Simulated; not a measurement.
# Ca8Au8Pb4, PBE: a self-consistent calculation at fixed positions

Program: an electronic-structure code (development build), plane waves with its own PAW datasets. The cell is disordered. It was generated, and needn't be a real material.

## Input

Lengths are in Å, energies in eV and positions fractional. Keys for the starting density, mixing and convergence are left out.

```yaml
crystal:
  lattice:
    - [8.933102, -0.481467, 0.595519]
    - [-0.233143, 8.729572, -0.408196]
    - [-0.766499, 1.500822, 6.994974]
  atoms:
    - { symbol: Ca, position: [0.466168, 0.500143, 0.255985] }
    - { symbol: Ca, position: [0.492694, 0.039975, 0.296584] }
    - { symbol: Ca, position: [0.661549, 0.301274, 0.600471] }
    - { symbol: Ca, position: [0.237822, 0.203567, 0.603983] }
    - { symbol: Ca, position: [0.878926, 0.03779, 0.915676] }
    - { symbol: Ca, position: [0.28046, 0.577901, 0.847779] }
    - { symbol: Ca, position: [0.168458, 0.253282, 0.140266] }
    - { symbol: Ca, position: [0.794689, 0.664388, 0.600405] }
    - { symbol: Au, position: [0.455355, 0.283796, 0.925801] }
    - { symbol: Au, position: [0.949865, 0.369742, 0.38366] }
    - { symbol: Au, position: [0.730262, 0.451561, 0.987696] }
    - { symbol: Au, position: [0.983021, 0.632658, 0.099246] }
    - { symbol: Au, position: [0.617773, 0.809856, 0.065805] }
    - { symbol: Au, position: [0.503932, 0.978726, 0.72814] }
    - { symbol: Au, position: [0.794898, 0.016993, 0.506239] }
    - { symbol: Au, position: [0.27375, 0.979788, 0.979177] }
    - { symbol: Pb, position: [0.271179, 0.721943, 0.42043] }
    - { symbol: Pb, position: [0.086744, 0.85849, 0.702324] }
    - { symbol: Pb, position: [0.00462, 0.889101, 0.303479] }
    - { symbol: Pb, position: [0.979053, 0.385448, 0.779886] }
kpoints:
  mp_grid: { grid: [2, 2, 3], shift: [0.0, 0.5, 0.0] }
magnetization:
  spin_polarized: false
scf:
  occupations: { method: fermi_dirac }
  lower_state_search: "off"
hamiltonian:
  pseudopotentials: { kind: paw }
  xc: pbe
basis:
  ecutwfc: 420
```

## Result

- Free energy: -167359.9736 eV per cell, -8367.9987 eV per atom (its zero depends on the PAW datasets)
- Energy extrapolated to zero smearing: -167359.7927 eV per cell
- Valence electrons: 288
- k-points at the start of the run: 6
- Spin: not polarised

Electrons near each atom are the smooth valence density's integral over a sphere (radii in Å: Ca 1.40, Au 1.40, Pb 1.40). The spheres may overlap, only waves up to 11 Å⁻¹ are summed, and the values aren't ionic charges.

| Atom | Electrons |
|---|---|
| Ca 1 | 8.44 |
| Ca 2 | 8.43 |
| Ca 3 | 8.50 |
| Ca 4 | 8.43 |
| Ca 5 | 8.45 |
| Ca 6 | 8.45 |
| Ca 7 | 8.50 |
| Ca 8 | 8.42 |
| Au 9 | 17.82 |
| Au 10 | 17.76 |
| Au 11 | 17.75 |
| Au 12 | 17.72 |
| Au 13 | 17.74 |
| Au 14 | 17.76 |
| Au 15 | 17.81 |
| Au 16 | 17.81 |
| Pb 17 | 12.06 |
| Pb 18 | 12.19 |
| Pb 19 | 12.17 |
| Pb 20 | 12.21 |

Long-wave Fourier components of the smooth valence density, as its integral over the cell times exp(-iG·r), in electrons:

| h k l | d, Å | Re | Im |
|---|---|---|---|
| 1 0 0 | 8.928 | 11.3 | 8.65 |
| 0 1 0 | 8.597 | 16.1 | 0.30 |
| 0 0 1 | 7.090 | 25.5 | 10.3 |
| 1 -1 0 | 6.441 | -25.1 | -23.5 |
| 1 1 0 | 5.971 | -18.0 | -3.20 |
| 0 1 1 | 5.965 | -0.31 | 18.7 |
| 1 0 -1 | 5.663 | -24.9 | 5.55 |
| 1 0 1 | 5.448 | -21.2 | -24.1 |
| 1 -1 -1 | 5.169 | 3.39 | -23.4 |
| 0 1 -1 | 5.080 | -32.6 | -11.2 |
| 1 1 1 | 4.774 | -23.5 | -17.2 |
| 2 0 0 | 4.464 | 16.6 | 12.5 |
| 1 -1 1 | 4.447 | 22.5 | -43.7 |
| 1 1 -1 | 4.385 | -17.4 | -15.0 |

This state isn't known to be the ground state.
